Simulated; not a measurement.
# NaWO3, PBE: a self-consistent calculation at fixed positions

Program: an electronic-structure code (development build), plane waves with its own PAW datasets. The cell is a slab in vacuum. It was generated, and needn't be a real material.

## Input

Lengths are in Å, energies in eV and positions fractional. Keys for the starting density, mixing and convergence are left out.

```yaml
crystal:
  lattice:
    - [3.888516, 0.0, 0.0]
    - [-0.257554, 3.937245, 0.0]
    - [0.0, 0.0, 19.18306387]
  atoms:
    - { symbol: Na, position: [0.025559, 0.032205, 0.544137] }
    - { symbol: W, position: [0.496067, 0.478321, 0.44309919] }
    - { symbol: O, position: [0.492181, 0.425286, 0.55690081] }
    - { symbol: O, position: [0.005116, 0.529217, 0.44738071] }
    - { symbol: O, position: [0.495615, 0.959329, 0.44497711] }
kpoints:
  mp_grid: { grid: [5, 5, 1], shift: [0.5, 0.5, 0.0] }
magnetization:
  spin_polarized: false
scf:
  occupations: { method: fermi_dirac }
  lower_state_search: "off"
hamiltonian:
  pseudopotentials: { kind: paw }
  xc: pbe
efield:
  axis: 3
  dipole_correction: true
  amplitude: -0.237
basis:
  ecutwfc: 420
```

## Result

- Free energy: -13573.1611 eV per cell, -2714.6322 eV per atom (its zero depends on the PAW datasets)
- Energy extrapolated to zero smearing: -13573.0993 eV per cell
- Valence electrons: 41
- k-points at the start of the run: 13
- Spin: not polarised

Electrons near each atom are the smooth valence density's integral over a sphere (radii in Å: Na 1.40, W 1.40, O 0.95). The spheres may overlap, only waves up to 11 Å⁻¹ are summed, and the values aren't ionic charges.

| Atom | Electrons |
|---|---|
| Na 1 | 8.23 |
| W 2 | 12.74 |
| O 3 | 5.44 |
| O 4 | 5.74 |
| O 5 | 5.73 |

Long-wave Fourier components of the smooth valence density, as its integral over the cell times exp(-iG·r), in electrons:

| h k l | d, Å | Re | Im |
|---|---|---|---|
| 0 0 1 | 19.183 | -38.3 | -4.17 |
| 0 0 2 | 9.591 | 30.7 | 7.34 |
| 0 0 3 | 6.394 | -19.9 | -8.82 |
| 0 0 4 | 4.796 | 8.05 | 8.49 |
| 0 1 0 | 3.937 | -6.52 | -2.84 |
| 1 0 0 | 3.880 | -6.94 | -1.94 |
| 0 1 1 | 3.857 | 7.38 | 5.94 |
| 0 1 -1 | 3.857 | 4.32 | -0.64 |
| 0 0 5 | 3.837 | 2.91 | -6.68 |
| 1 0 1 | 3.803 | 6.41 | 5.08 |
| 1 0 -1 | 3.803 | 5.96 | -1.40 |
| 0 1 2 | 3.642 | -6.87 | -8.25 |
| 0 1 -2 | 3.642 | -1.18 | 3.96 |
| 1 0 2 | 3.597 | -4.56 | -7.51 |

This state isn't known to be the ground state.
